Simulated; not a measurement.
# N2Th2, PBE: a self-consistent calculation at fixed positions

Program: an electronic-structure code (development build), plane waves with its own PAW datasets. The cell is strained, with displaced atoms. It was generated, and needn't be a real material.

## Input

Lengths are in Å, energies in eV and positions fractional. Keys for the starting density, mixing and convergence are left out.

```yaml
crystal:
  lattice:
    - [-2.555019, 5.149472, 2.57283]
    - [2.56913, 0.00057, 2.585802]
    - [2.57409, 2.586467, -0.00439]
  atoms:
    - { symbol: "N", position: [0.99888, 3.1e-05, 0.006202] }
    - { symbol: "N", position: [0.499254, 0.512001, 0.982043] }
    - { symbol: Th, position: [0.251309, 0.742593, 0.493849] }
    - { symbol: Th, position: [0.748467, 0.253659, 0.491003] }
kpoints:
  mp_grid: { grid: [3, 6, 6], shift: [0.5, 0.0, 0.5] }
magnetization:
  spin_polarized: false
scf:
  occupations: { method: fermi_dirac }
  lower_state_search: "off"
hamiltonian:
  pseudopotentials: { kind: paw }
  xc: pbe
basis:
  ecutwfc: 420
```

## Result

- Free energy: -27241.5253 eV per cell, -6810.3813 eV per atom (its zero depends on the PAW datasets)
- Energy extrapolated to zero smearing: -27241.4940 eV per cell
- Valence electrons: 34
- k-points at the start of the run: 54
- Spin: not polarised

Electrons near each atom are the smooth valence density's integral over a sphere (radii in Å: N 1.02, Th 1.40). The spheres may overlap, only waves up to 11 Å⁻¹ are summed, and the values aren't ionic charges.

| Atom | Electrons |
|---|---|
| N 1 | 4.84 |
| N 2 | 4.85 |
| Th 3 | 8.68 |
| Th 4 | 8.67 |

Long-wave Fourier components of the smooth valence density, as its integral over the cell times exp(-iG·r), in electrons:

| h k l | d, Å | Re | Im |
|---|---|---|---|
| 1 0 0 | 5.934 | -0.16 | 0.01 |
| 1 0 1 | 3.119 | 0.18 | -0.54 |
| 0 1 0 | 3.118 | -0.28 | 0.27 |
| 0 1 1 | 3.104 | 0.22 | -0.26 |
| 0 0 1 | 2.985 | -0.72 | -0.11 |
| 1 1 1 | 2.978 | -0.68 | -0.42 |
| 1 -1 0 | 2.977 | -0.69 | 0.39 |
| 2 0 0 | 2.967 | -0.65 | 0.07 |
| 1 1 0 | 2.585 | 11.5 | -0.13 |
| 2 0 1 | 2.580 | 11.4 | 0.56 |
| 1 -1 -1 | 2.568 | 11.3 | -0.27 |
| 1 0 -1 | 2.367 | 0.01 | 0.42 |
| 2 1 1 | 2.367 | -0.04 | -0.20 |
| 2 -1 0 | 2.359 | 0.23 | -0.19 |

This state isn't known to be the ground state.
